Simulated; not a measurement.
# Rh3Hf, r2SCAN: a self-consistent calculation at fixed positions

Program: an electronic-structure code (development build), plane waves with its own PAW datasets. The cell is strained, with displaced atoms. It was generated, and needn't be a real material.

## Input

Lengths are in Å, energies in eV and positions fractional. Keys for the starting density, mixing and convergence are left out.

```yaml
crystal:
  lattice:
    - [3.866674, -0.009581, 0.000777]
    - [-0.009581, 4.041323, 0.03022]
    - [0.000777, 0.03022, 3.93698]
  atoms:
    - { symbol: Rh, position: [0.008252, 0.465769, 0.519383] }
    - { symbol: Rh, position: [0.444278, 0.992816, 0.538276] }
    - { symbol: Rh, position: [0.491642, 0.512062, 0.965272] }
    - { symbol: Hf, position: [0.971952, 0.002831, 0.976274] }
kpoints:
  mp_grid: { grid: [5, 5, 5], shift: [0.0, 0.5, 0.0] }
magnetization:
  spin_polarized: false
scf:
  occupations: { method: fermi_dirac, width: 0.0652 }
  lower_state_search: "off"
hamiltonian:
  pseudopotentials: { kind: paw }
  xc: r2scan
basis:
  ecutwfc: 500
```

## Result

- Free energy: -34981.1656 eV per cell, -8745.2914 eV per atom (its zero depends on the PAW datasets)
- Energy extrapolated to zero smearing: -34981.1435 eV per cell
- Valence electrons: 77
- k-points at the start of the run: 63
- Spin: not polarised

Electrons near each atom are the smooth valence density's integral over a sphere (radii in Å: Rh 1.40, Hf 1.40). The spheres may overlap, only waves up to 11 Å⁻¹ are summed, and the values aren't ionic charges.

| Atom | Electrons |
|---|---|
| Rh 1 | 16.49 |
| Rh 2 | 16.55 |
| Rh 3 | 16.48 |
| Hf 4 | 24.23 |

Long-wave Fourier components of the smooth valence density, as its integral over the cell times exp(-iG·r), in electrons:

| h k l | d, Å | Re | Im |
|---|---|---|---|
| 0 1 0 | 4.041 | 7.67 | -1.59 |
| 0 0 1 | 3.937 | 7.24 | 10.5 |
| 1 0 0 | 3.867 | 7.72 | -2.20 |
| 0 1 1 | 2.841 | 6.64 | 3.73 |
| 1 -1 0 | 2.800 | 6.92 | 4.12 |
| 0 1 -1 | 2.799 | 6.53 | 0.63 |
| 1 1 0 | 2.787 | 7.18 | -3.18 |
| 1 0 1 | 2.759 | 6.03 | 5.42 |
| 1 0 -1 | 2.758 | 4.91 | 6.90 |
| 1 -1 -1 | 2.293 | 36.9 | 2.93 |
| 1 1 1 | 2.286 | 37.1 | 7.35 |
| 1 -1 1 | 2.271 | 35.9 | 4.86 |
| 1 1 -1 | 2.263 | 35.4 | 5.18 |
| 0 2 0 | 2.021 | 31.9 | 1.98 |

This state isn't known to be the ground state.
